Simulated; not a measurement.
# TlHg2Ti, r2SCAN: a self-consistent calculation at fixed positions

Program: an electronic-structure code (development build), plane waves with its own PAW datasets. The cell is a known structure type with other elements put in, at an estimated volume. It was generated, and needn't be a real material.

## Input

Lengths are in Å, energies in eV and positions fractional. Keys for the starting density, mixing and convergence are left out.

```yaml
crystal:
  lattice:
    - [4.322933, 0.0, 0.0]
    - [0.0, 4.322933, 0.0]
    - [0.0, 0.0, 4.229183]
  atoms:
    - { symbol: Tl, position: [0.0, 0.0, 0.0] }
    - { symbol: Hg, position: [0.0, 0.5, 0.5] }
    - { symbol: Hg, position: [0.5, 0.0, 0.5] }
    - { symbol: Ti, position: [0.5, 0.5, 0.0] }
kpoints:
  mp_grid: { grid: [4, 4, 4], shift: [0.0, 0.0, 0.5] }
magnetization:
  spin_polarized: false
scf:
  occupations: { method: fermi_dirac }
  lower_state_search: "off"
hamiltonian:
  pseudopotentials: { kind: paw }
  xc: r2scan
basis:
  ecutwfc: 500
```

## Result

- Free energy: -41618.1098 eV per cell, -10404.5275 eV per atom (its zero depends on the PAW datasets)
- Energy extrapolated to zero smearing: -41618.0759 eV per cell
- Valence electrons: 65
- k-points at the start of the run: 12
- Spin: not polarised

Electrons near each atom are the smooth valence density's integral over a sphere (radii in Å: Tl 1.40, Hg 1.40, Ti 1.40). The spheres may overlap, only waves up to 11 Å⁻¹ are summed, and the values aren't ionic charges.

| Atom | Electrons |
|---|---|
| Tl 1 | 11.47 |
| Hg 2 | 18.74 |
| Hg 3 | 18.74 |
| Ti 4 | 10.63 |

Long-wave Fourier components of the smooth valence density, as its integral over the cell times exp(-iG·r), in electrons:

| h k l | d, Å | Re | Im |
|---|---|---|---|
| 0 1 0 | 4.323 | 0.17 | 0.00 |
| 1 0 0 | 4.323 | 0.17 | 0.00 |
| 0 0 1 | 4.229 | -12.9 | 0.00 |
| 1 1 0 | 3.057 | -11.0 | 0.00 |
| 1 -1 0 | 3.057 | -11.0 | 0.00 |
| 0 1 1 | 3.023 | -0.22 | 0.00 |
| 0 1 -1 | 3.023 | -0.22 | 0.00 |
| 1 0 1 | 3.023 | -0.22 | 0.00 |
| 1 0 -1 | 3.023 | -0.22 | 0.00 |
| 1 1 1 | 2.477 | 32.2 | 0.00 |
| 1 1 -1 | 2.477 | 32.2 | 0.00 |
| 1 -1 1 | 2.477 | 32.2 | 0.00 |
| 1 -1 -1 | 2.477 | 32.2 | 0.00 |
| 0 2 0 | 2.162 | 27.0 | 0.00 |

This state isn't known to be the ground state.
